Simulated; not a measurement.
# In2Pt2, a composed functional: a self-consistent calculation at fixed positions

Program: an electronic-structure code (development build), plane waves with its own PAW datasets. The cell is a known structure type with other elements put in, then strained and with its atoms displaced. It was generated, and needn't be a real material.

## Input

Lengths are in Å, energies in eV and positions fractional. Keys for the starting density, mixing and convergence are left out.

```yaml
crystal:
  lattice:
    - [0.027917, 3.344142, 3.307606]
    - [3.516887, -0.045693, 3.381217]
    - [3.25368, 3.154546, 0.217514]
  atoms:
    - { symbol: In, position: [0.2578, 0.249114, 0.243824] }
    - { symbol: In, position: [0.772726, 0.719889, 0.741052] }
    - { symbol: Pt, position: [0.94235, 0.022766, 0.990101] }
    - { symbol: Pt, position: [0.497235, 0.535149, 0.483107] }
kpoints:
  mp_grid: { grid: [5, 5, 5], shift: [0.5, 0.0, 0.0] }
magnetization:
  spin_polarized: false
scf:
  occupations: { method: fermi_dirac }
  lower_state_search: "off"
hamiltonian:
  pseudopotentials: { kind: paw }
  xc: { exchange: { rpw86: 0.58, b88: 0.42 }, correlation: lyp }
basis:
  ecutwfc: 420
```

## Result

- Free energy: -36403.2968 eV per cell, -9100.8242 eV per atom (its zero depends on the PAW datasets)
- Energy extrapolated to zero smearing: -36403.2714 eV per cell
- Valence electrons: 62
- k-points at the start of the run: 63
- Spin: not polarised

Electrons near each atom are the smooth valence density's integral over a sphere (radii in Å: In 1.40, Pt 1.40). The spheres may overlap, only waves up to 11 Å⁻¹ are summed, and the values aren't ionic charges.

| Atom | Electrons |
|---|---|
| In 1 | 11.67 |
| In 2 | 11.68 |
| Pt 3 | 17.11 |
| Pt 4 | 17.09 |

Long-wave Fourier components of the smooth valence density, as its integral over the cell times exp(-iG·r), in electrons:

| h k l | d, Å | Re | Im |
|---|---|---|---|
| 0 1 0 | 3.937 | -1.48 | 0.85 |
| 1 1 1 | 3.874 | 0.51 | 5.00 |
| 1 0 0 | 3.828 | -0.01 | 4.34 |
| 0 0 1 | 3.544 | -0.10 | -0.55 |
| 0 1 1 | 3.354 | 7.59 | -4.75 |
| 1 0 1 | 3.263 | 6.17 | 7.11 |
| 1 1 0 | 3.224 | 6.71 | 0.16 |
| 1 2 1 | 2.437 | 28.8 | 0.24 |
| 1 -1 0 | 2.430 | 27.8 | 3.90 |
| 2 1 1 | 2.352 | 26.5 | 3.74 |
| 1 1 2 | 2.257 | 26.1 | 3.75 |
| 0 1 -1 | 2.239 | 25.8 | -3.49 |
| 1 0 -1 | 2.226 | 25.6 | 0.02 |
| 0 2 1 | 2.098 | 2.11 | 1.20 |

This state isn't known to be the ground state.
